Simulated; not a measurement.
# F6NaMnCs2, r2SCAN: a self-consistent calculation at fixed positions

Program: an electronic-structure code (development build), plane waves with its own PAW datasets. The cell is strained, with displaced atoms. It was generated, and needn't be a real material.

## Input

Lengths are in Å, energies in eV and positions fractional. Keys for the starting density, mixing and convergence are left out.

```yaml
crystal:
  lattice:
    - [-0.034343, 4.427499, 4.485354]
    - [4.31659, 0.113588, 4.337423]
    - [4.40264, 4.365617, 0.027539]
  atoms:
    - { symbol: F, position: [0.779281, 0.225923, 0.2253] }
    - { symbol: F, position: [0.203389, 0.842732, 0.209069] }
    - { symbol: F, position: [0.243517, 0.818194, 0.746855] }
    - { symbol: F, position: [0.746877, 0.18779, 0.834777] }
    - { symbol: F, position: [0.213965, 0.199608, 0.79779] }
    - { symbol: F, position: [0.782829, 0.751305, 0.209402] }
    - { symbol: Na, position: [0.487525, 0.51899, 0.523932] }
    - { symbol: Mn, position: [0.022661, 0.052724, 0.953482] }
    - { symbol: Cs, position: [0.25155, 0.250985, 0.236777] }
    - { symbol: Cs, position: [0.745402, 0.765525, 0.746182] }
kpoints:
  mp_grid: { grid: [4, 4, 4], shift: [0.5, 0.0, 0.5] }
magnetization:
  spin_polarized: false
scf:
  occupations: { method: methfessel_paxton, width: 0.078 }
  lower_state_search: "off"
hamiltonian:
  pseudopotentials: { kind: paw }
  xc: r2scan
basis:
  ecutwfc: 500
```

## Result

- Free energy: -21629.9696 eV per cell, -2162.9970 eV per atom (its zero depends on the PAW datasets)
- Energy extrapolated to zero smearing: -21629.9624 eV per cell
- Valence electrons: 84
- k-points at the start of the run: 32
- Spin: not polarised

Electrons near each atom are the smooth valence density's integral over a sphere (radii in Å: F 0.96, Na 1.40, Mn 1.40, Cs 1.40). The spheres may overlap, only waves up to 11 Å⁻¹ are summed, and the values aren't ionic charges.

| Atom | Electrons |
|---|---|
| F 1 | 6.72 |
| F 2 | 6.74 |
| F 3 | 6.75 |
| F 4 | 6.76 |
| F 5 | 7.03 |
| F 6 | 6.70 |
| Na 7 | 8.23 |
| Mn 8 | 16.84 |
| Cs 9 | 6.72 |
| Cs 10 | 6.71 |

Long-wave Fourier components of the smooth valence density, as its integral over the cell times exp(-iG·r), in electrons:

| h k l | d, Å | Re | Im |
|---|---|---|---|
| 1 0 0 | 5.140 | 10.7 | -1.99 |
| 1 1 1 | 5.088 | 9.25 | -0.87 |
| 0 0 1 | 5.044 | 14.3 | 3.82 |
| 0 1 0 | 4.914 | 16.6 | -3.74 |
| 1 1 0 | 4.394 | 20.5 | -9.25 |
| 0 1 1 | 4.375 | 21.8 | -3.13 |
| 1 0 1 | 4.337 | 23.6 | 0.45 |
| 2 1 1 | 3.151 | 12.6 | -8.70 |
| 1 0 -1 | 3.144 | 12.1 | 1.42 |
| 1 1 2 | 3.100 | 13.3 | 3.17 |
| 1 -1 0 | 3.061 | 14.8 | -0.95 |
| 1 2 1 | 3.058 | 11.8 | -9.80 |
| 0 1 -1 | 3.026 | 14.7 | -11.0 |
| 2 1 0 | 2.693 | -7.02 | -7.19 |

This state isn't known to be the ground state.
